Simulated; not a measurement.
# Li4Be2Si2Br8, r2SCAN: a self-consistent calculation at fixed positions

Program: an electronic-structure code (development build), plane waves with its own PAW datasets. The cell is a known structure type with other elements put in, then strained and with its atoms displaced. It was generated, and needn't be a real material.

## Input

Lengths are in Å, energies in eV and positions fractional. Keys for the starting density, mixing and convergence are left out.

```yaml
crystal:
  lattice:
    - [6.107746, -0.013033, 0.289898]
    - [-0.013785, 6.487079, -0.135779]
    - [0.333628, -0.168045, 8.017021]
  atoms:
    - { symbol: Li, position: [0.00339, 0.160374, 0.550967] }
    - { symbol: Li, position: [0.505488, 0.817522, 0.049782] }
    - { symbol: Li, position: [0.493214, 0.315528, 0.740374] }
    - { symbol: Li, position: [0.010678, 0.677121, 0.236732] }
    - { symbol: Be, position: [0.518809, 0.322017, 0.245862] }
    - { symbol: Be, position: [0.016493, 0.668257, 0.745885] }
    - { symbol: Si, position: [0.009506, 0.156942, 0.993546] }
    - { symbol: Si, position: [0.494568, 0.839533, 0.49785] }
    - { symbol: Br, position: [0.3459, 0.167322, 0.049596] }
    - { symbol: Br, position: [0.861272, 0.846725, 0.545411] }
    - { symbol: Br, position: [0.426993, 0.141342, 0.457357] }
    - { symbol: Br, position: [0.929406, 0.835694, 0.950404] }
    - { symbol: Br, position: [0.4093, 0.652761, 0.237879] }
    - { symbol: Br, position: [0.917648, 0.354863, 0.728217] }
    - { symbol: Br, position: [0.864185, 0.362154, 0.210406] }
    - { symbol: Br, position: [0.336568, 0.644788, 0.700912] }
kpoints:
  mp_grid: { grid: [3, 3, 3], shift: [0.0, 0.0, 0.0] }
magnetization:
  spin_polarized: false
scf:
  occupations: { method: gaussian, width: 0.2225 }
  lower_state_search: "off"
hamiltonian:
  pseudopotentials: { kind: paw }
  xc: r2scan
total_charge: 2
basis:
  ecutwfc: 500
```

## Result

- Free energy: -24639.6510 eV per cell, -1539.9782 eV per atom (its zero depends on the PAW datasets)
- Energy extrapolated to zero smearing: -24639.5660 eV per cell
- Valence electrons: 78
- k-points at the start of the run: 14
- Spin: not polarised

Electrons near each atom are the smooth valence density's integral over a sphere (radii in Å: Li 1.40, Be 1.31, Si 1.40, Br 1.40). The spheres may overlap, only waves up to 11 Å⁻¹ are summed, and the values aren't ionic charges.

| Atom | Electrons |
|---|---|
| Li 1 | 3.61 |
| Li 2 | 3.29 |
| Li 3 | 2.63 |
| Li 4 | 2.83 |
| Be 5 | 2.22 |
| Be 6 | 2.74 |
| Si 7 | 3.88 |
| Si 8 | 3.94 |
| Br 9 | 6.36 |
| Br 10 | 6.28 |
| Br 11 | 6.45 |
| Br 12 | 6.43 |
| Br 13 | 6.33 |
| Br 14 | 6.34 |
| Br 15 | 6.33 |
| Br 16 | 6.39 |

Long-wave Fourier components of the smooth valence density, as its integral over the cell times exp(-iG·r), in electrons:

| h k l | d, Å | Re | Im |
|---|---|---|---|
| 0 0 1 | 7.987 | -0.82 | 0.14 |
| 0 1 0 | 6.483 | 0.67 | 0.64 |
| 1 0 0 | 6.090 | 1.54 | -1.70 |
| 0 1 -1 | 5.139 | -0.10 | -1.92 |
| 1 0 1 | 5.065 | 3.71 | 5.09 |
| 0 1 1 | 4.934 | -1.61 | -1.32 |
| 1 0 -1 | 4.648 | 4.59 | -8.00 |
| 1 -1 0 | 4.442 | -0.98 | 0.98 |
| 1 1 0 | 4.435 | -0.33 | -0.89 |
| 1 -1 1 | 4.046 | -0.47 | -0.08 |
| 0 0 2 | 3.994 | -0.20 | -9.40 |
| 1 1 1 | 3.939 | -3.53 | 0.49 |
| 1 1 -1 | 3.819 | 3.87 | -4.29 |
| 1 -1 -1 | 3.737 | 4.19 | -4.59 |

This state isn't known to be the ground state.
